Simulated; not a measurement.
# SbMgCu, PBE: a self-consistent calculation at fixed positions

Program: an electronic-structure code (development build), plane waves with its own PAW datasets. The cell matches entry 1536177 of the Crystallography Open Database, at 1.037 times its volume per atom.

## Input

Lengths are in Å, energies in eV and positions fractional. Keys for the starting density, mixing and convergence are left out.

```yaml
crystal:
  lattice:
    - [0.0, 3.12121, 3.12121]
    - [3.12121, 0.0, 3.12121]
    - [3.12121, 3.12121, 0.0]
  atoms:
    - { symbol: Sb, position: [0.0, 0.0, 0.0] }
    - { symbol: Mg, position: [0.5, 0.5, 0.5] }
    - { symbol: Cu, position: [0.25, 0.25, 0.25] }
kpoints:
  mp_grid: { grid: [5, 5, 5], shift: [0.0, 0.0, 0.0] }
magnetization:
  spin_polarized: false
scf:
  occupations: { method: fermi_dirac }
  lower_state_search: "off"
hamiltonian:
  pseudopotentials: { kind: paw }
  xc: pbe
basis:
  ecutwfc: 420
```

## Result

- Free energy: -15034.2484 eV per cell, -5011.4161 eV per atom (its zero depends on the PAW datasets)
- Energy extrapolated to zero smearing: -15034.2388 eV per cell
- Valence electrons: 44
- k-points at the start of the run: 10
- Spin: not polarised

Electrons near each atom are the smooth valence density's integral over a sphere (radii in Å: Sb 1.40, Mg 1.40, Cu 1.40). The spheres may overlap, only waves up to 11 Å⁻¹ are summed, and the values aren't ionic charges.

| Atom | Electrons |
|---|---|
| Sb 1 | 13.16 |
| Mg 2 | 8.88 |
| Cu 3 | 18.62 |

Long-wave Fourier components of the smooth valence density, as its integral over the cell times exp(-iG·r), in electrons:

| h k l | d, Å | Re | Im |
|---|---|---|---|
| 0 0 1 | 3.604 | 2.59 | -15.7 |
| 0 1 0 | 3.604 | 2.59 | -15.7 |
| 1 0 0 | 3.604 | 2.59 | -15.7 |
| 1 1 1 | 3.604 | 2.59 | 15.7 |
| 0 1 1 | 3.121 | 1.54 | 0.00 |
| 1 0 1 | 3.121 | 1.54 | 0.00 |
| 1 1 0 | 3.121 | 1.54 | 0.00 |
| 1 2 1 | 2.207 | 24.8 | 0.00 |
| 2 1 1 | 2.207 | 24.8 | 0.00 |
| 0 1 -1 | 2.207 | 24.8 | 0.00 |
| 1 0 -1 | 2.207 | 24.8 | 0.00 |
| 1 1 2 | 2.207 | 24.8 | 0.00 |
| 1 -1 0 | 2.207 | 24.8 | 0.00 |
| 0 1 2 | 1.882 | -0.14 | 10.7 |

This state isn't known to be the ground state.
